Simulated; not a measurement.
# Hf2Te2Ge2, PBEsol: a self-consistent calculation at fixed positions

Program: an electronic-structure code (development build), plane waves with its own PAW datasets. The cell is strained, with displaced atoms. It was generated, and needn't be a real material.

## Input

Lengths are in Å, energies in eV and positions fractional. Keys for the starting density, mixing and convergence are left out.

```yaml
crystal:
  lattice:
    - [3.895772, -0.06019, 0.131321]
    - [-0.06019, 3.963699, 0.051016]
    - [0.288431, 0.11205, 8.822608]
  atoms:
    - { symbol: Hf, position: [0.03291, 0.509326, 0.291028] }
    - { symbol: Hf, position: [0.538227, 0.910917, 0.781867] }
    - { symbol: Te, position: [0.013604, 0.444735, 0.628559] }
    - { symbol: Te, position: [0.53278, 0.945133, 0.400204] }
    - { symbol: Ge, position: [0.957239, 0.96224, 0.0051] }
    - { symbol: Ge, position: [0.445916, 0.454321, 0.003708] }
kpoints:
  mp_grid: { grid: [5, 5, 2], shift: [0.5, 0.0, 0.0] }
magnetization:
  spin_polarized: false
scf:
  occupations: { method: fermi_dirac }
  lower_state_search: "off"
hamiltonian:
  pseudopotentials: { kind: paw }
  xc: pbesol
basis:
  ecutwfc: 420
```

## Result

- Free energy: -53509.0799 eV per cell, -8918.1800 eV per atom (its zero depends on the PAW datasets)
- Energy extrapolated to zero smearing: -53509.0531 eV per cell
- Valence electrons: 112
- k-points at the start of the run: 26
- Spin: not polarised

Electrons near each atom are the smooth valence density's integral over a sphere (radii in Å: Hf 1.40, Te 1.40, Ge 1.40). The spheres may overlap, only waves up to 11 Å⁻¹ are summed, and the values aren't ionic charges.

| Atom | Electrons |
|---|---|
| Hf 1 | 23.88 |
| Hf 2 | 23.94 |
| Te 3 | 14.22 |
| Te 4 | 14.26 |
| Ge 5 | 12.94 |
| Ge 6 | 12.96 |

Long-wave Fourier components of the smooth valence density, as its integral over the cell times exp(-iG·r), in electrons:

| h k l | d, Å | Re | Im |
|---|---|---|---|
| 0 0 1 | 8.806 | 2.90 | 1.62 |
| 0 0 2 | 4.403 | -11.4 | 16.7 |
| 0 1 0 | 3.961 | -2.88 | 11.4 |
| 1 0 0 | 3.888 | 0.54 | 1.28 |
| 0 1 1 | 3.650 | 3.03 | 22.1 |
| 1 0 1 | 3.648 | -13.7 | -22.7 |
| 0 1 -1 | 3.576 | 11.2 | -20.3 |
| 1 0 -1 | 3.472 | -0.83 | 22.3 |
| 1 0 2 | 3.016 | -4.90 | -17.3 |
| 0 1 2 | 2.985 | -5.53 | 5.52 |
| 0 0 3 | 2.935 | 30.9 | -6.09 |
| 0 1 -2 | 2.906 | 14.8 | -22.4 |
| 1 0 -2 | 2.822 | 0.18 | 14.8 |
| 1 -1 0 | 2.820 | -25.0 | 23.6 |

This state isn't known to be the ground state.
